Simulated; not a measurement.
# RhAl4Si2, PBE: a self-consistent calculation at fixed positions

Program: an electronic-structure code (development build), plane waves with its own PAW datasets. The cell is a crystal's, with a point defect. It was generated, and needn't be a real material.

## Input

Lengths are in Å, energies in eV and positions fractional. Keys for the starting density, mixing and convergence are left out.

```yaml
crystal:
  lattice:
    - [4.102629, -0.045717, 0.00996]
    - [-0.045717, 3.877485, 0.019985]
    - [0.019769, 0.039669, 7.943207]
  atoms:
    - { symbol: Rh, position: [0.964345, 0.975877, 0.004947] }
    - { symbol: Al, position: [0.992261, 0.52701, 0.16847] }
    - { symbol: Al, position: [0.480602, 0.026616, 0.162875] }
    - { symbol: Al, position: [0.985605, 0.502807, 0.821135] }
    - { symbol: Al, position: [0.526768, 0.986888, 0.835154] }
    - { symbol: Si, position: [0.525707, 0.464849, 0.358313] }
    - { symbol: Si, position: [0.510945, 0.503702, 0.637355] }
kpoints:
  mp_grid: { grid: [5, 5, 3], shift: [0.0, 0.0, 0.0] }
magnetization:
  spin_polarized: false
scf:
  occupations: { method: fermi_dirac }
  lower_state_search: "off"
hamiltonian:
  pseudopotentials: { kind: paw }
  xc: pbe
basis:
  ecutwfc: 420
```

## Result

- Free energy: -9824.3744 eV per cell, -1403.4821 eV per atom (its zero depends on the PAW datasets)
- Energy extrapolated to zero smearing: -9824.3259 eV per cell
- Valence electrons: 37
- k-points at the start of the run: 38
- Spin: not polarised

Electrons near each atom are the smooth valence density's integral over a sphere (radii in Å: Rh 1.40, Al 1.40, Si 1.40). The spheres may overlap, only waves up to 11 Å⁻¹ are summed, and the values aren't ionic charges.

| Atom | Electrons |
|---|---|
| Rh 1 | 17.05 |
| Al 2 | 2.69 |
| Al 3 | 2.59 |
| Al 4 | 2.48 |
| Al 5 | 2.59 |
| Si 6 | 3.56 |
| Si 7 | 3.56 |

Long-wave Fourier components of the smooth valence density, as its integral over the cell times exp(-iG·r), in electrons:

| h k l | d, Å | Re | Im |
|---|---|---|---|
| 0 0 1 | 7.943 | 16.2 | -0.47 |
| 1 0 0 | 4.102 | 8.85 | 3.70 |
| 0 0 2 | 3.971 | 9.80 | -0.94 |
| 0 1 0 | 3.877 | 9.03 | 1.72 |
| 1 0 1 | 3.652 | 14.0 | 2.29 |
| 1 0 -1 | 3.637 | 14.2 | 2.98 |
| 0 1 1 | 3.498 | 13.7 | 1.69 |
| 0 1 -1 | 3.470 | 14.2 | 2.50 |
| 1 0 2 | 2.861 | 10.3 | 1.54 |
| 1 -1 0 | 2.850 | 10.5 | 0.14 |
| 1 0 -2 | 2.846 | 10.5 | 2.79 |
| 0 1 2 | 2.788 | 10.7 | 1.03 |
| 1 1 0 | 2.786 | 9.69 | 3.78 |
| 0 1 -2 | 2.760 | 10.0 | 2.15 |

This state isn't known to be the ground state.
